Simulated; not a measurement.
# InSiF3, PBEsol: a self-consistent calculation at fixed positions

Program: an electronic-structure code (development build), plane waves with its own PAW datasets. The cell is a known structure type with other elements put in, then strained and with its atoms displaced. It was generated, and needn't be a real material.

## Input

Lengths are in Å, energies in eV and positions fractional. Keys for the starting density, mixing and convergence are left out.

```yaml
crystal:
  lattice:
    - [2.954706, 4.924769, 0.010948]
    - [-2.764327, 4.814854, 0.073763]
    - [-0.063341, 0.049318, 5.762666]
  atoms:
    - { symbol: In, position: [0.298184, 0.375108, 0.463789] }
    - { symbol: Si, position: [0.996052, 0.998854, 0.332681] }
    - { symbol: F, position: [0.02233, 0.642512, 0.235177] }
    - { symbol: F, position: [0.361724, 0.017353, 0.231687] }
    - { symbol: F, position: [0.66965, 0.336639, 0.248299] }
kpoints:
  mp_grid: { grid: [4, 4, 3], shift: [0.0, 0.5, 0.5] }
magnetization:
  spin_polarized: false
scf:
  occupations: { method: gaussian, width: 0.1908 }
  lower_state_search: "off"
hamiltonian:
  pseudopotentials: { kind: paw }
  xc: pbesol
basis:
  ecutwfc: 420
```

## Result

- Free energy: -8546.7128 eV per cell, -1709.3426 eV per atom (its zero depends on the PAW datasets)
- Energy extrapolated to zero smearing: -8546.7128 eV per cell
- Valence electrons: 38
- k-points at the start of the run: 24
- Spin: not polarised

Electrons near each atom are the smooth valence density's integral over a sphere (radii in Å: In 1.40, Si 1.40, F 0.96). The spheres may overlap, only waves up to 11 Å⁻¹ are summed, and the values aren't ionic charges.

| Atom | Electrons |
|---|---|
| In 1 | 11.47 |
| Si 2 | 2.90 |
| F 3 | 6.70 |
| F 4 | 6.61 |
| F 5 | 6.64 |

Long-wave Fourier components of the smooth valence density, as its integral over the cell times exp(-iG·r), in electrons:

| h k l | d, Å | Re | Im |
|---|---|---|---|
| 0 0 1 | 5.761 | -10.4 | -24.2 |
| 1 0 0 | 5.014 | -1.92 | -10.0 |
| 1 1 0 | 4.867 | -4.19 | 9.84 |
| 0 1 0 | 4.846 | -6.03 | -8.33 |
| 1 0 -1 | 3.802 | 3.72 | 7.65 |
| 1 0 1 | 3.763 | -0.11 | 7.95 |
| 0 1 1 | 3.761 | 3.16 | 7.39 |
| 1 1 1 | 3.751 | 4.81 | -6.67 |
| 1 1 -1 | 3.685 | -0.02 | -8.72 |
| 0 1 -1 | 3.658 | 7.89 | 5.31 |
| 0 0 2 | 2.881 | -9.40 | 1.56 |
| 2 1 0 | 2.870 | 3.28 | 16.4 |
| 1 -1 0 | 2.857 | -2.31 | -9.39 |
| 1 2 0 | 2.775 | -1.43 | -14.6 |

This state isn't known to be the ground state.
